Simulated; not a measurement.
# In2P2Cl2, PBE: a self-consistent calculation at fixed positions

Program: an electronic-structure code (development build), plane waves with its own PAW datasets. The cell is a known structure type with other elements put in, then strained and with its atoms displaced. It was generated, and needn't be a real material.

## Input

Lengths are in Å, energies in eV and positions fractional. Keys for the starting density, mixing and convergence are left out.

```yaml
crystal:
  lattice:
    - [4.118279, 0.020641, -0.035959]
    - [0.020584, 4.118038, 0.027844]
    - [-0.076189, 0.059158, 8.704975]
  atoms:
    - { symbol: In, position: [0.00187, 0.499233, 0.071132] }
    - { symbol: In, position: [0.506752, 0.001362, 0.928553] }
    - { symbol: P, position: [0.99778, 0.002061, 0.940871] }
    - { symbol: P, position: [0.509852, 0.505445, 0.057025] }
    - { symbol: Cl, position: [0.002201, 0.012487, 0.301586] }
    - { symbol: Cl, position: [0.487287, 0.512439, 0.70707] }
kpoints:
  mp_grid: { grid: [5, 5, 2], shift: [0.5, 0.0, 0.0] }
magnetization:
  spin_polarized: false
scf:
  occupations: { method: fermi_dirac, width: 0.0405 }
  lower_state_search: "off"
hamiltonian:
  pseudopotentials: { kind: paw }
  xc: pbe
basis:
  ecutwfc: 420
```

## Result

- Free energy: -14856.0940 eV per cell, -2476.0157 eV per atom (its zero depends on the PAW datasets)
- Energy extrapolated to zero smearing: -14856.0825 eV per cell
- Valence electrons: 50
- k-points at the start of the run: 26
- Spin: not polarised

Electrons near each atom are the smooth valence density's integral over a sphere (radii in Å: In 1.40, P 1.39, Cl 1.28). The spheres may overlap, only waves up to 11 Å⁻¹ are summed, and the values aren't ionic charges.

| Atom | Electrons |
|---|---|
| In 1 | 12.49 |
| In 2 | 12.51 |
| P 3 | 5.70 |
| P 4 | 5.70 |
| Cl 5 | 6.11 |
| Cl 6 | 6.12 |

Long-wave Fourier components of the smooth valence density, as its integral over the cell times exp(-iG·r), in electrons:

| h k l | d, Å | Re | Im |
|---|---|---|---|
| 0 0 1 | 8.703 | 25.9 | 0.17 |
| 0 0 2 | 4.352 | 8.39 | 0.56 |
| 1 0 0 | 4.118 | 0.04 | 0.07 |
| 0 1 0 | 4.118 | 0.01 | -0.06 |
| 1 0 -1 | 3.748 | -0.35 | 14.9 |
| 0 1 1 | 3.742 | -0.87 | 0.79 |
| 0 1 -1 | 3.703 | 0.38 | -0.85 |
| 1 0 1 | 3.697 | -0.10 | -13.7 |
| 1 0 -2 | 3.018 | 0.57 | 6.08 |
| 0 1 2 | 3.012 | 0.55 | 18.0 |
| 0 1 -2 | 2.971 | -0.22 | -17.8 |
| 1 0 2 | 2.965 | -0.17 | -5.03 |
| 1 1 0 | 2.926 | -4.40 | -0.06 |
| 0 0 3 | 2.901 | 10.2 | -0.38 |

This state isn't known to be the ground state.
